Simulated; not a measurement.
# VO2Li, r2SCAN: a self-consistent calculation at fixed positions

Program: an electronic-structure code (development build), plane waves with its own PAW datasets. The cell is a slab in vacuum. It was generated, and needn't be a real material.

## Input

Lengths are in Å, energies in eV and positions fractional. Keys for the starting density, mixing and convergence are left out.

```yaml
crystal:
  lattice:
    - [4.918194, 0.0, 0.0]
    - [-0.952065, 5.175379, 0.0]
    - [0.0, 0.0, 18.22979291]
  atoms:
    - { symbol: V, position: [0.646654, 0.457385, 0.49236868] }
    - { symbol: O, position: [0.035568, 0.691052, 0.50640855] }
    - { symbol: O, position: [0.325427, 0.254519, 0.4662697] }
    - { symbol: Li, position: [0.420056, 0.953369, 0.5337303] }
kpoints:
  mp_grid: { grid: [4, 4, 1], shift: [0.0, 0.0, 0.0] }
magnetization:
  spin_polarized: false
scf:
  occupations: { method: fermi_dirac }
  lower_state_search: "off"
hamiltonian:
  pseudopotentials: { kind: paw }
  xc: r2scan
efield:
  axis: 3
  dipole_correction: true
  amplitude: 0.228
basis:
  ecutwfc: 500
```

## Result

- Free energy: -4254.9650 eV per cell, -1063.7413 eV per atom (its zero depends on the PAW datasets)
- Energy extrapolated to zero smearing: -4254.9040 eV per cell
- Valence electrons: 28
- k-points at the start of the run: 10
- Spin: not polarised

Electrons near each atom are the smooth valence density's integral over a sphere (radii in Å: V 1.40, O 0.95, Li 1.40). The spheres may overlap, only waves up to 11 Å⁻¹ are summed, and the values aren't ionic charges.

| Atom | Electrons |
|---|---|
| V 1 | 12.09 |
| O 2 | 5.45 |
| O 3 | 5.55 |
| Li 4 | 2.53 |

Long-wave Fourier components of the smooth valence density, as its integral over the cell times exp(-iG·r), in electrons:

| h k l | d, Å | Re | Im |
|---|---|---|---|
| 0 0 1 | 18.230 | -27.4 | -1.12 |
| 0 0 2 | 9.115 | 25.8 | 2.13 |
| 0 0 3 | 6.077 | -23.5 | -2.94 |
| 0 1 0 | 5.175 | -10.3 | -2.48 |
| 0 1 1 | 4.979 | 8.55 | 3.16 |
| 0 1 -1 | 4.979 | 11.8 | 1.54 |
| 1 0 0 | 4.837 | -5.04 | 0.87 |
| 1 0 1 | 4.675 | 4.46 | -0.26 |
| 1 0 -1 | 4.675 | 5.35 | -1.71 |
| 0 0 4 | 4.557 | 20.6 | 3.48 |
| 0 1 2 | 4.500 | -6.81 | -3.54 |
| 0 1 -2 | 4.500 | -13.1 | -0.40 |
| 1 0 2 | 4.273 | -3.72 | -0.06 |
| 1 0 -2 | 4.273 | -5.32 | 2.69 |

This state isn't known to be the ground state.
